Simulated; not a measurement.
# KO2Rh, LC-ωPBE: a self-consistent calculation at fixed positions

Program: an electronic-structure code (development build), plane waves with its own PAW datasets. The cell is a known structure type with other elements put in, at an estimated volume. It was generated, and needn't be a real material.

## Input

Lengths are in Å, energies in eV and positions fractional. Keys for the starting density, mixing and convergence are left out.

```yaml
crystal:
  lattice:
    - [3.412607, 0.0, 0.0]
    - [-1.706304, 2.955408, 0.0]
    - [0.0, -1.970268, 5.703101]
  atoms:
    - { symbol: K, position: [0.0, 0.0, 0.0] }
    - { symbol: O, position: [0.234, 0.468, 0.702] }
    - { symbol: O, position: [0.766, 0.532, 0.298] }
    - { symbol: Rh, position: [0.5, 0.0, 0.5], spin: 1.0 }
kpoints:
  mp_grid: { grid: [4, 4, 2], shift: [0, 0, 0] }
magnetization:
  spin_polarized: true
scf:
  occupations: { method: cold, width: 0.064 }
hamiltonian:
  pseudopotentials: { kind: paw }
  xc: lc_wpbe
basis:
  ecutwfc: 420
```

## Result

The hybrid ran on the mesh above. Its free energy and density were then corrected to a 6×6×3 mesh, by adding the change that a PBE run showed between the two meshes.

- Free energy: -9074.7116 eV per cell, -2268.6779 eV per atom (its zero depends on the PAW datasets)
- Valence electrons: 38
- k-points at the start of the run: 14
- Spin: collinear, with every site's spin moment under 0.01 μB

Electrons near each atom are the smooth valence density's integral over a sphere (radii in Å: K 1.40, O 0.95, Rh 1.40). The spheres may overlap, only waves up to 11 Å⁻¹ are summed, and the values aren't ionic charges.

| Atom | Electrons |
|---|---|
| K 1 | 7.93 |
| O 2 | 5.56 |
| O 3 | 5.56 |
| Rh 4 | 15.67 |

Long-wave Fourier components of the smooth valence density, as the integral over the cell of the density times exp(-iG·r), in electrons:

| h k l | d, Å | Re | Im |
|---|---|---|---|
| 0 0 1 | 5.703 | -10.5 | 0.00 |
| 0 1 -1 | 2.912 | -4.45 | 0.00 |
| 1 0 0 | 2.912 | -4.45 | 0.00 |
| 1 -1 0 | 2.912 | -4.45 | 0.00 |
| 0 0 2 | 2.852 | 7.67 | 0.00 |
| 0 1 0 | 2.793 | 6.26 | 0.00 |
| 1 0 -1 | 2.793 | 6.26 | 0.00 |
| 1 -1 1 | 2.793 | 6.26 | 0.00 |
| 0 1 -2 | 2.432 | 19.6 | 0.00 |
| 1 0 1 | 2.432 | 19.6 | 0.00 |
| 1 -1 -1 | 2.432 | 19.6 | 0.00 |
| 0 1 1 | 2.237 | -0.99 | 0.00 |
| 1 0 -2 | 2.237 | -0.99 | 0.00 |
| 1 -1 2 | 2.237 | -0.99 | 0.00 |

This state isn't known to be the ground state.
